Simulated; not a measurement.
# Sc2Ga2, PBE: a self-consistent calculation at fixed positions

Program: an electronic-structure code (development build), plane waves with its own PAW datasets. The cell is strained, with displaced atoms. It was generated, and needn't be a real material.

## Input

Lengths are in Å, energies in eV and positions fractional. Keys for the starting density, mixing and convergence are left out.

```yaml
crystal:
  lattice:
    - [4.119928, -0.007737, -0.013403]
    - [2.069779, -5.213922, -0.012461]
    - [0.012979, -0.004397, -3.989059]
  atoms:
    - { symbol: Sc, position: [0.131216, 0.734748, 0.726063] }
    - { symbol: Sc, position: [0.852648, 0.281756, 0.198287] }
    - { symbol: Ga, position: [0.370717, 0.195969, 0.783681] }
    - { symbol: Ga, position: [0.608756, 0.81048, 0.25743] }
kpoints:
  mp_grid: { grid: [5, 4, 5], shift: [0.5, 0.5, 0.0] }
magnetization:
  spin_polarized: false
scf:
  occupations: { method: fermi_dirac }
  lower_state_search: "off"
hamiltonian:
  pseudopotentials: { kind: paw }
  xc: pbe
basis:
  ecutwfc: 420
```

## Result

- Free energy: -11839.6350 eV per cell, -2959.9088 eV per atom (its zero depends on the PAW datasets)
- Energy extrapolated to zero smearing: -11839.5810 eV per cell
- Valence electrons: 48
- k-points at the start of the run: 50
- Spin: not polarised

Electrons near each atom are the smooth valence density's integral over a sphere (radii in Å: Sc 1.40, Ga 1.40). The spheres may overlap, only waves up to 11 Å⁻¹ are summed, and the values aren't ionic charges.

| Atom | Electrons |
|---|---|
| Sc 1 | 9.42 |
| Sc 2 | 9.49 |
| Ga 3 | 12.09 |
| Ga 4 | 12.06 |

Long-wave Fourier components of the smooth valence density, as its integral over the cell times exp(-iG·r), in electrons:

| h k l | d, Å | Re | Im |
|---|---|---|---|
| 0 1 0 | 5.210 | 5.38 | -0.03 |
| 0 0 1 | 3.989 | 3.05 | 0.10 |
| 1 1 0 | 3.836 | -8.27 | -0.83 |
| 1 0 0 | 3.826 | -5.30 | -0.47 |
| 0 1 1 | 3.171 | 5.03 | -5.15 |
| 0 1 -1 | 3.164 | -4.70 | -5.53 |
| 1 1 1 | 2.775 | -16.8 | -1.10 |
| 1 0 1 | 2.769 | 19.9 | 1.99 |
| 1 1 -1 | 2.756 | 15.3 | -1.07 |
| 1 0 -1 | 2.754 | -20.6 | -0.98 |
| 1 2 0 | 2.660 | -7.61 | 0.54 |
| 1 -1 0 | 2.651 | -3.10 | -0.43 |
| 0 2 0 | 2.605 | -23.1 | 1.60 |
| 1 2 1 | 2.219 | -20.2 | 0.48 |

This state isn't known to be the ground state.
